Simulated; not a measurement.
# Cu2Ti4S8, a composed functional: a self-consistent calculation at fixed positions

Program: an electronic-structure code (development build), plane waves with its own PAW datasets. The cell is disordered. It was generated, and needn't be a real material.

## Input

Lengths are in Å, energies in eV and positions fractional. Keys for the starting density, mixing and convergence are left out.

```yaml
crystal:
  lattice:
    - [7.013789, 1.468337, -0.046683]
    - [-4.422586, 6.084049, 0.481354]
    - [1.442825, 0.966273, 5.353691]
  atoms:
    - { symbol: Cu, position: [0.601014, 0.878553, 0.498906] }
    - { symbol: Cu, position: [0.854983, 0.830132, 0.942139] }
    - { symbol: Ti, position: [0.122264, 0.215666, 0.612053] }
    - { symbol: Ti, position: [0.176052, 0.462069, 0.086715] }
    - { symbol: Ti, position: [0.572872, 0.421138, 0.199567] }
    - { symbol: Ti, position: [0.963664, 0.53904, 0.705782] }
    - { symbol: S, position: [0.776195, 0.252747, 0.463068] }
    - { symbol: S, position: [0.040278, 0.780982, 0.272226] }
    - { symbol: S, position: [0.819159, 0.132551, 0.081135] }
    - { symbol: S, position: [0.344492, 0.017826, 0.365766] }
    - { symbol: S, position: [0.277434, 0.140345, 0.994403] }
    - { symbol: S, position: [0.259698, 0.845476, 0.841334] }
    - { symbol: S, position: [0.581828, 0.572373, 0.739911] }
    - { symbol: S, position: [0.479682, 0.823653, 0.110563] }
kpoints:
  mp_grid: { grid: [3, 3, 4], shift: [0.0, 0.0, 0.5] }
magnetization:
  spin_polarized: false
scf:
  occupations: { method: gaussian, width: 0.2558 }
  lower_state_search: "off"
hamiltonian:
  pseudopotentials: { kind: paw }
  xc:
    exchange: { pbe: { weight: 1.0, kappa: 0.763, mu: 0.1407 } }
    correlation: lda
basis:
  ecutwfc: 420
```

## Result

- Free energy: -30456.9014 eV per cell, -2175.4930 eV per atom (its zero depends on the PAW datasets)
- Energy extrapolated to zero smearing: -30456.6788 eV per cell
- Valence electrons: 134
- k-points at the start of the run: 18
- Spin: not polarised

Electrons near each atom are the smooth valence density's integral over a sphere (radii in Å: Cu 1.40, Ti 1.40, S 1.32). The spheres may overlap, only waves up to 11 Å⁻¹ are summed, and the values aren't ionic charges.

| Atom | Electrons |
|---|---|
| Cu 1 | 18.29 |
| Cu 2 | 18.35 |
| Ti 3 | 10.52 |
| Ti 4 | 10.58 |
| Ti 5 | 10.49 |
| Ti 6 | 10.55 |
| S 7 | 5.30 |
| S 8 | 5.27 |
| S 9 | 5.32 |
| S 10 | 5.32 |
| S 11 | 5.30 |
| S 12 | 5.32 |
| S 13 | 5.21 |
| S 14 | 5.32 |

Long-wave Fourier components of the smooth valence density, as its integral over the cell times exp(-iG·r), in electrons:

| h k l | d, Å | Re | Im |
|---|---|---|---|
| 0 1 0 | 6.756 | 6.97 | 15.2 |
| 1 0 0 | 6.174 | 4.05 | 11.0 |
| 1 -1 0 | 6.087 | 9.37 | 10.9 |
| 0 0 1 | 5.308 | 6.41 | 1.92 |
| 1 0 1 | 4.901 | 12.0 | 14.0 |
| 0 1 1 | 4.613 | -16.3 | 7.35 |
| 1 -1 1 | 4.352 | 16.0 | -7.16 |
| 0 1 -1 | 3.840 | -1.10 | 6.67 |
| 1 1 0 | 3.799 | -25.5 | 3.16 |
| 1 -2 0 | 3.738 | 6.72 | 8.66 |
| 1 -1 -1 | 3.723 | 17.2 | -16.3 |
| 1 1 1 | 3.669 | 18.8 | 8.68 |
| 1 0 -1 | 3.496 | 16.7 | -19.2 |
| 2 -1 0 | 3.439 | -0.31 | 0.32 |

This state isn't known to be the ground state.
